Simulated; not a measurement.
# Br6K2Ti, PBE: a self-consistent calculation at fixed positions

Program: an electronic-structure code (development build), plane waves with its own PAW datasets. The cell is a known structure type with other elements put in, at an estimated volume. It was generated, and needn't be a real material.

## Input

Lengths are in Å, energies in eV and positions fractional. Keys for the starting density, mixing and convergence are left out.

```yaml
crystal:
  lattice:
    - [0.0, 5.009817, 5.009817]
    - [5.009817, 0.0, 5.009817]
    - [5.009817, 5.009817, 0.0]
  atoms:
    - { symbol: Br, position: [0.76, 0.24, 0.24] }
    - { symbol: Br, position: [0.24, 0.76, 0.24] }
    - { symbol: Br, position: [0.24, 0.76, 0.76] }
    - { symbol: Br, position: [0.76, 0.24, 0.76] }
    - { symbol: Br, position: [0.24, 0.24, 0.76] }
    - { symbol: Br, position: [0.76, 0.76, 0.24] }
    - { symbol: K, position: [0.25, 0.25, 0.25] }
    - { symbol: K, position: [0.75, 0.75, 0.75] }
    - { symbol: Ti, position: [0.0, 0.0, 0.0] }
kpoints:
  mp_grid: { grid: [3, 3, 3], shift: [0.0, 0.0, 0.0] }
magnetization:
  spin_polarized: false
scf:
  occupations: { method: fermi_dirac }
  lower_state_search: "off"
hamiltonian:
  pseudopotentials: { kind: paw }
  xc: pbe
basis:
  ecutwfc: 420
```

## Result

- Free energy: -22286.7564 eV per cell, -2476.3063 eV per atom (its zero depends on the PAW datasets)
- Energy extrapolated to zero smearing: -22286.7559 eV per cell
- Valence electrons: 72
- k-points at the start of the run: 4
- Spin: not polarised

Electrons near each atom are the smooth valence density's integral over a sphere (radii in Å: Br 1.40, K 1.40, Ti 1.40). The spheres may overlap, only waves up to 11 Å⁻¹ are summed, and the values aren't ionic charges.

| Atom | Electrons |
|---|---|
| Br 1 | 6.17 |
| Br 2 | 6.17 |
| Br 3 | 6.17 |
| Br 4 | 6.17 |
| Br 5 | 6.17 |
| Br 6 | 6.17 |
| K 7 | 7.80 |
| K 8 | 7.80 |
| Ti 9 | 11.28 |

Long-wave Fourier components of the smooth valence density, as the integral over the cell of the density times exp(-iG·r), in electrons:

| h k l | d, Å | Re | Im |
|---|---|---|---|
| 0 1 0 | 5.785 | 12.2 | 0.00 |
| 1 0 0 | 5.785 | 12.2 | 0.00 |
| 0 0 1 | 5.785 | 12.2 | 0.00 |
| 1 1 1 | 5.785 | 12.2 | 0.00 |
| 0 1 1 | 5.010 | 6.10 | 0.00 |
| 1 0 1 | 5.010 | 6.10 | 0.00 |
| 1 1 0 | 5.010 | 6.10 | 0.00 |
| 0 1 -1 | 3.542 | 12.1 | 0.00 |
| 1 0 -1 | 3.542 | 12.1 | 0.00 |
| 1 2 1 | 3.542 | 12.1 | 0.00 |
| 1 -1 0 | 3.542 | 12.1 | 0.00 |
| 2 1 1 | 3.542 | 12.1 | 0.00 |
| 1 1 2 | 3.542 | 12.1 | 0.00 |
| 0 2 1 | 3.021 | 6.85 | 0.00 |

This state isn't known to be the ground state.
